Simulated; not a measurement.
# Te15Na16, a composed functional: a self-consistent calculation at fixed positions

Program: an electronic-structure code (development build), plane waves with its own PAW datasets. The cell is a crystal's, with a point defect. It was generated, and needn't be a real material.

## Input

Lengths are in Å, energies in eV and positions fractional. Keys for the starting density, mixing and convergence are left out.

```yaml
crystal:
  lattice:
    - [0.017168, 8.932432, -0.057234]
    - [8.966498, 0.017168, 0.015759]
    - [4.472636, 4.544521, -11.001858]
  atoms:
    - { symbol: Te, position: [0.567948, 0.577226, 0.364818] }
    - { symbol: Te, position: [0.044402, 0.064105, 0.387402] }
    - { symbol: Te, position: [0.058033, 0.076117, 0.886371] }
    - { symbol: Te, position: [0.045844, 0.554828, 0.394545] }
    - { symbol: Te, position: [0.059643, 0.564244, 0.868831] }
    - { symbol: Te, position: [0.543918, 0.067629, 0.886981] }
    - { symbol: Te, position: [0.552059, 0.577158, 0.886034] }
    - { symbol: Te, position: [0.447107, 0.454189, 0.112227] }
    - { symbol: Te, position: [0.448085, 0.954014, 0.096501] }
    - { symbol: Te, position: [0.931061, 0.438036, 0.11377] }
    - { symbol: Te, position: [0.94507, 0.442941, 0.610212] }
    - { symbol: Te, position: [0.952623, 0.940722, 0.109273] }
    - { symbol: Te, position: [0.929544, 0.95846, 0.608647] }
    - { symbol: Te, position: [0.45162, 0.419839, 0.619016] }
    - { symbol: Te, position: [0.437414, 0.933893, 0.621186] }
    - { symbol: Na, position: [0.17135, 0.165345, 0.154987] }
    - { symbol: Na, position: [0.186462, 0.642658, 0.160404] }
    - { symbol: Na, position: [0.678092, 0.185373, 0.153892] }
    - { symbol: Na, position: [0.65828, 0.15908, 0.654976] }
    - { symbol: Na, position: [0.682856, 0.691925, 0.151436] }
    - { symbol: Na, position: [0.702028, 0.675054, 0.646264] }
    - { symbol: Na, position: [0.166836, 0.149717, 0.661102] }
    - { symbol: Na, position: [0.178896, 0.672844, 0.643354] }
    - { symbol: Na, position: [0.837932, 0.328201, 0.331636] }
    - { symbol: Na, position: [0.81624, 0.800273, 0.375211] }
    - { symbol: Na, position: [0.357681, 0.306144, 0.352286] }
    - { symbol: Na, position: [0.319417, 0.343779, 0.848141] }
    - { symbol: Na, position: [0.339554, 0.819054, 0.351881] }
    - { symbol: Na, position: [0.338022, 0.845329, 0.843341] }
    - { symbol: Na, position: [0.796237, 0.334789, 0.847763] }
    - { symbol: Na, position: [0.810065, 0.811723, 0.862262] }
kpoints:
  mp_grid: { grid: [3, 2, 2], shift: [0.5, 0.5, 0.0] }
magnetization:
  spin_polarized: false
scf:
  occupations: { method: cold, width: 0.015 }
  lower_state_search: "off"
hamiltonian:
  pseudopotentials: { kind: paw }
  xc: { exchange: rpw86, correlation: lda }
basis:
  ecutwfc: 420
```

## Result

- Free energy: -130481.0274 eV per cell, -4209.0654 eV per atom (its zero depends on the PAW datasets)
- Energy extrapolated to zero smearing: -130481.0274 eV per cell
- Valence electrons: 384
- k-points at the start of the run: 6
- Spin: not polarised

Electrons near each atom are the smooth valence density's integral over a sphere (radii in Å: Te 1.40, Na 1.40). The spheres may overlap, only waves up to 11 Å⁻¹ are summed, and the values aren't ionic charges.

| Atom | Electrons |
|---|---|
| Te 1 | 14.28 |
| Te 2 | 14.41 |
| Te 3 | 14.40 |
| Te 4 | 14.47 |
| Te 5 | 14.28 |
| Te 6 | 14.56 |
| Te 7 | 14.39 |
| Te 8 | 14.39 |
| Te 9 | 14.51 |
| Te 10 | 14.31 |
| Te 11 | 14.48 |
| Te 12 | 14.37 |
| Te 13 | 14.42 |
| Te 14 | 14.22 |
| Te 15 | 14.25 |
| Na 16 | 8.36 |
| Na 17 | 8.37 |
| Na 18 | 8.24 |
| Na 19 | 8.42 |
| Na 20 | 8.52 |
| Na 21 | 8.36 |
| Na 22 | 8.40 |
| Na 23 | 8.39 |
| Na 24 | 8.45 |
| Na 25 | 8.28 |
| Na 26 | 8.27 |
| Na 27 | 8.40 |
| Na 28 | 8.27 |
| Na 29 | 8.49 |
| Na 30 | 8.35 |
| Na 31 | 8.29 |

Long-wave Fourier components of the smooth valence density, as its integral over the cell times exp(-iG·r), in electrons:

| h k l | d, Å | Re | Im |
|---|---|---|---|
| 0 0 1 | 10.980 | 11.9 | 12.6 |
| 0 1 0 | 8.312 | -13.0 | 4.58 |
| 1 0 1 | 8.311 | -14.9 | -8.88 |
| 0 1 1 | 8.291 | 12.7 | 7.42 |
| 1 0 0 | 8.237 | 9.82 | 0.65 |
| 1 1 1 | 6.340 | -14.1 | -7.97 |
| 1 -1 0 | 6.316 | 13.0 | -1.06 |
| 1 0 2 | 5.697 | 10.3 | 11.1 |
| 0 1 -1 | 5.680 | 5.12 | -17.7 |
| 0 1 2 | 5.661 | -1.34 | -9.24 |
| 1 0 -1 | 5.627 | -17.0 | 10.4 |
| 1 1 2 | 5.506 | 10.0 | 6.45 |
| 1 -1 1 | 5.502 | -5.37 | -10.7 |
| 0 0 2 | 5.490 | -14.7 | -12.3 |

This state isn't known to be the ground state.
